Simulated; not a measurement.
# Ca2Ni2Si2O10, a composed functional: a self-consistent calculation at fixed positions

Program: an electronic-structure code (development build), plane waves with its own PAW datasets. The cell is a known structure type with other elements put in, at an estimated volume. It was generated, and needn't be a real material.

## Input

Lengths are in Å, energies in eV and positions fractional. Keys for the starting density, mixing and convergence are left out.

```yaml
crystal:
  lattice:
    - [-6.90301263, 0.0, 0.0]
    - [-1.29005228, -4.27136104, 2.93882539]
    - [-1.29005228, 4.27136104, 2.93882539]
  atoms:
    - { symbol: Ca, position: [0.75, 0.8313, 0.6687] }
    - { symbol: Ca, position: [0.25, 0.1687, 0.3313] }
    - { symbol: Ni, position: [0.5, 0.5, 0.0] }
    - { symbol: Ni, position: [0.0, 0.5, 0.0] }
    - { symbol: Si, position: [0.25, 0.8169, 0.6831] }
    - { symbol: Si, position: [0.75, 0.1831, 0.3169] }
    - { symbol: O, position: [0.25, 0.4303, 0.0697] }
    - { symbol: O, position: [0.75, 0.5697, 0.9303] }
    - { symbol: O, position: [0.0896, 0.1182, 0.7502] }
    - { symbol: O, position: [0.4104, 0.7498, 0.3818] }
    - { symbol: O, position: [0.9104, 0.8818, 0.2498] }
    - { symbol: O, position: [0.5896, 0.2502, 0.6182] }
    - { symbol: O, position: [0.618, 0.1867, 0.1067] }
    - { symbol: O, position: [0.882, 0.3933, 0.3133] }
    - { symbol: O, position: [0.382, 0.8133, 0.8933] }
    - { symbol: O, position: [0.118, 0.6067, 0.6867] }
kpoints:
  mp_grid: { grid: [3, 4, 4], shift: [0.5, 0.5, 0.5] }
magnetization:
  spin_polarized: false
scf:
  occupations: { method: gaussian, width: 0.0893 }
  lower_state_search: "off"
hamiltonian:
  pseudopotentials: { kind: paw }
  xc:
    exchange: { pbe: { weight: 1.0, kappa: 1.211, mu: 0.1486 } }
    correlation: { pbe: { weight: 1.0, beta: 0.0506 } }
basis:
  ecutwfc: 420
```

## Result

- Free energy: -22129.1210 eV per cell, -1383.0701 eV per atom (its zero depends on the PAW datasets)
- Energy extrapolated to zero smearing: -22129.1030 eV per cell
- Valence electrons: 124
- k-points at the start of the run: 16
- Spin: not polarised

Electrons near each atom are the smooth valence density's integral over a sphere (radii in Å: Ca 1.40, Ni 1.38, Si 1.40, O 0.95). The spheres may overlap, only waves up to 11 Å⁻¹ are summed, and the values aren't ionic charges.

| Atom | Electrons |
|---|---|
| Ca 1 | 8.61 |
| Ca 2 | 8.61 |
| Ni 3 | 18.63 |
| Ni 4 | 18.63 |
| Si 5 | 7.68 |
| Si 6 | 7.68 |
| O 7 | 5.64 |
| O 8 | 5.64 |
| O 9 | 5.81 |
| O 10 | 5.81 |
| O 11 | 5.81 |
| O 12 | 5.81 |
| O 13 | 5.82 |
| O 14 | 5.82 |
| O 15 | 5.82 |
| O 16 | 5.82 |

Long-wave Fourier components of the smooth valence density, as its integral over the cell times exp(-iG·r), in electrons:

| h k l | d, Å | Re | Im |
|---|---|---|---|
| 0 0 1 | 4.842 | 28.2 | 0.00 |
| 0 1 0 | 4.842 | -28.2 | 0.00 |
| 1 0 1 | 4.660 | -3.22 | 0.00 |
| 1 1 0 | 4.660 | -3.22 | 0.00 |
| 0 1 -1 | 4.271 | -22.9 | 0.00 |
| 1 1 -1 | 3.539 | -0.06 | 0.00 |
| 1 -1 1 | 3.539 | 0.06 | 0.00 |
| 1 0 -1 | 3.346 | -1.48 | 0.00 |
| 1 -1 0 | 3.346 | -1.48 | 0.00 |
| 2 0 1 | 3.170 | 39.9 | 0.00 |
| 2 1 0 | 3.170 | -39.9 | 0.00 |
| 2 0 0 | 3.160 | 13.6 | 0.00 |
| 0 1 1 | 2.939 | -40.7 | 0.00 |
| 2 1 1 | 2.780 | -5.43 | 0.00 |

This state isn't known to be the ground state.
